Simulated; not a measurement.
# I4S4Te2Sb, a composed functional: a self-consistent calculation at fixed positions

Program: an electronic-structure code (development build), plane waves with its own PAW datasets. The cell is a crystal's, with a point defect. It was generated, and needn't be a real material.

## Input

Lengths are in Å, energies in eV and positions fractional. Keys for the starting density, mixing and convergence are left out.

```yaml
crystal:
  lattice:
    - [6.861346, 4.059233, -0.069693]
    - [-2.183663, 3.880048, 0.007689]
    - [-2.325225, 1.232234, 10.286548]
  atoms:
    - { symbol: I, position: [0.183857, 0.414929, 0.197144] }
    - { symbol: I, position: [0.705999, 0.913195, 0.19794] }
    - { symbol: I, position: [0.289103, 0.113032, 0.813835] }
    - { symbol: I, position: [0.78852, 0.586538, 0.81908] }
    - { symbol: S, position: [0.104404, 0.638327, 0.643942] }
    - { symbol: S, position: [0.59513, 0.221231, 0.650664] }
    - { symbol: S, position: [0.409196, 0.748028, 0.37748] }
    - { symbol: S, position: [0.892836, 0.288639, 0.351699] }
    - { symbol: Te, position: [0.018222, 0.024947, 0.993497] }
    - { symbol: Te, position: [0.496714, 0.416154, 0.999822] }
    - { symbol: Sb, position: [0.807049, 0.652169, 0.534227] }
kpoints:
  mp_grid: { grid: [3, 4, 2], shift: [0.0, 0.5, 0.5] }
magnetization:
  spin_polarized: false
scf:
  occupations: { method: fermi_dirac }
  lower_state_search: "off"
hamiltonian:
  pseudopotentials: { kind: paw }
  xc: { exchange: r2scan, correlation: pbe }
basis:
  ecutwfc: 500
```

## Result

- Free energy: -54212.5302 eV per cell, -4928.4118 eV per atom (its zero depends on the PAW datasets)
- Energy extrapolated to zero smearing: -54212.3484 eV per cell
- Valence electrons: 139
- k-points at the start of the run: 12
- Spin: not polarised

Electrons near each atom are the smooth valence density's integral over a sphere (radii in Å: I 1.40, S 1.32, Te 1.40, Sb 1.40). The spheres may overlap, only waves up to 11 Å⁻¹ are summed, and the values aren't ionic charges.

| Atom | Electrons |
|---|---|
| I 1 | 14.85 |
| I 2 | 14.89 |
| I 3 | 14.92 |
| I 4 | 14.95 |
| S 5 | 5.15 |
| S 6 | 5.02 |
| S 7 | 4.88 |
| S 8 | 5.04 |
| Te 9 | 13.84 |
| Te 10 | 13.85 |
| Sb 11 | 12.77 |

Long-wave Fourier components of the smooth valence density, as its integral over the cell times exp(-iG·r), in electrons:

| h k l | d, Å | Re | Im |
|---|---|---|---|
| 0 0 1 | 10.270 | 25.6 | 3.12 |
| 1 0 0 | 7.886 | 6.07 | 11.6 |
| 1 0 -1 | 6.747 | -2.18 | -12.0 |
| 1 0 1 | 5.856 | -3.93 | -13.0 |
| 0 0 2 | 5.135 | -7.30 | -0.22 |
| 1 0 -2 | 4.622 | -2.14 | 9.09 |
| 0 1 1 | 4.354 | 8.99 | -19.8 |
| 0 1 0 | 4.347 | -9.17 | -1.14 |
| 1 0 2 | 4.042 | 5.08 | 4.68 |
| 2 0 0 | 3.943 | -21.0 | 0.71 |
| 1 1 0 | 3.894 | -21.9 | 0.60 |
| 2 0 -1 | 3.874 | 27.6 | -6.22 |
| 1 -1 -1 | 3.827 | -23.8 | -3.70 |
| 1 1 1 | 3.796 | 32.1 | 1.56 |

This state isn't known to be the ground state.
